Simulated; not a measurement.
# Ni2P2Sm, PBE: a self-consistent calculation at fixed positions

Program: an electronic-structure code (development build), plane waves with its own PAW datasets. The cell is a known structure type with other elements put in, then strained and with its atoms displaced. It was generated, and needn't be a real material.

## Input

Lengths are in Å, energies in eV and positions fractional. Keys for the starting density, mixing and convergence are left out.

```yaml
crystal:
  lattice:
    - [-0.090349, 3.956421, 0.140777]
    - [3.843348, -0.090349, 0.099042]
    - [1.755903, 1.761621, -4.800296]
  atoms:
    - { symbol: Ni, position: [0.685609, 0.292038, 0.476912] }
    - { symbol: Ni, position: [0.29563, 0.77072, 0.507391] }
    - { symbol: P, position: [0.311413, 0.409758, 0.29298] }
    - { symbol: P, position: [0.709994, 0.5982, 0.740607] }
    - { symbol: Sm, position: [0.025028, 0.97605, 0.960692] }
kpoints:
  mp_grid: { grid: [5, 5, 4], shift: [0.5, 0.5, 0.5] }
magnetization:
  spin_polarized: false
scf:
  occupations: { method: fermi_dirac }
  lower_state_search: "off"
hamiltonian:
  pseudopotentials: { kind: paw }
  xc: pbe
basis:
  ecutwfc: 420
```

## Result

- Free energy: -21434.5338 eV per cell, -4286.9068 eV per atom (its zero depends on the PAW datasets)
- Energy extrapolated to zero smearing: -21434.1649 eV per cell
- Valence electrons: 62
- k-points at the start of the run: 50
- Spin: not polarised

Electrons near each atom are the smooth valence density's integral over a sphere (radii in Å: Ni 1.38, P 1.39, Sm 1.40). The spheres may overlap, only waves up to 11 Å⁻¹ are summed, and the values aren't ionic charges.

| Atom | Electrons |
|---|---|
| Ni 1 | 18.39 |
| Ni 2 | 18.35 |
| P 3 | 5.31 |
| P 4 | 5.01 |
| Sm 5 | 13.84 |

Long-wave Fourier components of the smooth valence density, as the integral over the cell of the density times exp(-iG·r), in electrons:

| h k l | d, Å | Re | Im |
|---|---|---|---|
| 0 0 1 | 4.906 | -21.1 | 1.58 |
| 1 0 0 | 3.756 | -1.37 | -2.12 |
| 0 1 0 | 3.639 | 3.99 | 2.07 |
| 1 0 1 | 3.573 | 18.3 | 3.06 |
| 0 1 1 | 3.511 | 6.39 | 4.28 |
| 1 -1 0 | 2.820 | -13.3 | -8.75 |
| 1 1 1 | 2.686 | -13.9 | 3.38 |
| 1 0 -1 | 2.612 | 15.7 | -2.77 |
| 0 1 -1 | 2.556 | 12.7 | -1.58 |
| 1 -1 -1 | 2.459 | 27.0 | 1.05 |
| 0 0 2 | 2.453 | 27.8 | 6.08 |
| 1 1 0 | 2.446 | 29.5 | -3.17 |
| 1 0 2 | 2.433 | -4.79 | -0.04 |
| 1 -1 1 | 2.432 | 27.8 | 5.86 |

This state isn't known to be the ground state. Spin polarisation was switched off, and a magnetic state may lie much lower.
